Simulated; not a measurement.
# Pd4Hg2Se6, r2SCAN: a self-consistent calculation at fixed positions

Program: an electronic-structure code (development build), plane waves with its own PAW datasets. The cell is a known structure type with other elements put in, then strained and with its atoms displaced. It was generated, and needn't be a real material.

## Input

Lengths are in Å, energies in eV and positions fractional. Keys for the starting density, mixing and convergence are left out.

```yaml
crystal:
  lattice:
    - [7.410791, -0.068228, -0.001841]
    - [-0.068228, 7.396588, 0.05002]
    - [-0.001327, 0.036049, 5.31373]
  atoms:
    - { symbol: Pd, position: [0.006848, 0.006777, 0.012729] }
    - { symbol: Pd, position: [0.483039, 0.986852, 0.996162] }
    - { symbol: Pd, position: [0.006414, 0.487964, 0.007303] }
    - { symbol: Pd, position: [0.503963, 0.491519, 0.975003] }
    - { symbol: Hg, position: [0.347589, 0.675975, 0.354804] }
    - { symbol: Hg, position: [0.694144, 0.313681, 0.65064] }
    - { symbol: Se, position: [0.831751, 0.18677, 0.243956] }
    - { symbol: Se, position: [0.808792, 0.64228, 0.261123] }
    - { symbol: Se, position: [0.359542, 0.189286, 0.27337] }
    - { symbol: Se, position: [0.171473, 0.820335, 0.757403] }
    - { symbol: Se, position: [0.640076, 0.810546, 0.752392] }
    - { symbol: Se, position: [0.178012, 0.353332, 0.759679] }
kpoints:
  mp_grid: { grid: [3, 3, 4], shift: [0.5, 0.5, 0.5] }
magnetization:
  spin_polarized: false
scf:
  occupations: { method: fermi_dirac }
  lower_state_search: "off"
hamiltonian:
  pseudopotentials: { kind: paw }
  xc: r2scan
total_charge: -1
basis:
  ecutwfc: 500
```

## Result

- Free energy: -88454.2050 eV per cell, -7371.1837 eV per atom (its zero depends on the PAW datasets)
- Energy extrapolated to zero smearing: -88454.0663 eV per cell
- Valence electrons: 209
- k-points at the start of the run: 18
- Spin: not polarised

Electrons near each atom are the smooth valence density's integral over a sphere (radii in Å: Pd 1.40, Hg 1.40, Se 1.40). The spheres may overlap, only waves up to 11 Å⁻¹ are summed, and the values aren't ionic charges.

| Atom | Electrons |
|---|---|
| Pd 1 | 17.35 |
| Pd 2 | 17.46 |
| Pd 3 | 17.59 |
| Pd 4 | 17.10 |
| Hg 5 | 18.51 |
| Hg 6 | 18.59 |
| Se 7 | 15.12 |
| Se 8 | 14.96 |
| Se 9 | 14.96 |
| Se 10 | 15.00 |
| Se 11 | 15.09 |
| Se 12 | 15.24 |

Long-wave Fourier components of the smooth valence density, as its integral over the cell times exp(-iG·r), in electrons:

| h k l | d, Å | Re | Im |
|---|---|---|---|
| 1 0 0 | 7.410 | -9.48 | -0.19 |
| 0 1 0 | 7.395 | -10.5 | -2.48 |
| 0 0 1 | 5.313 | 40.6 | 1.31 |
| 1 -1 0 | 5.283 | -10.4 | 3.69 |
| 1 1 0 | 5.187 | 8.08 | -10.0 |
| 0 1 1 | 4.343 | 3.29 | -1.65 |
| 1 0 -1 | 4.319 | 5.94 | -2.15 |
| 1 0 1 | 4.317 | 14.9 | -4.15 |
| 0 1 -1 | 4.288 | 12.4 | 0.25 |
| 1 -1 -1 | 3.765 | 13.6 | 3.42 |
| 1 1 1 | 3.729 | -16.5 | -0.87 |
| 1 -1 1 | 3.728 | 3.83 | -0.98 |
| 2 0 0 | 3.705 | 2.88 | 3.11 |
| 0 2 0 | 3.698 | -5.61 | 3.82 |

This state isn't known to be the ground state.
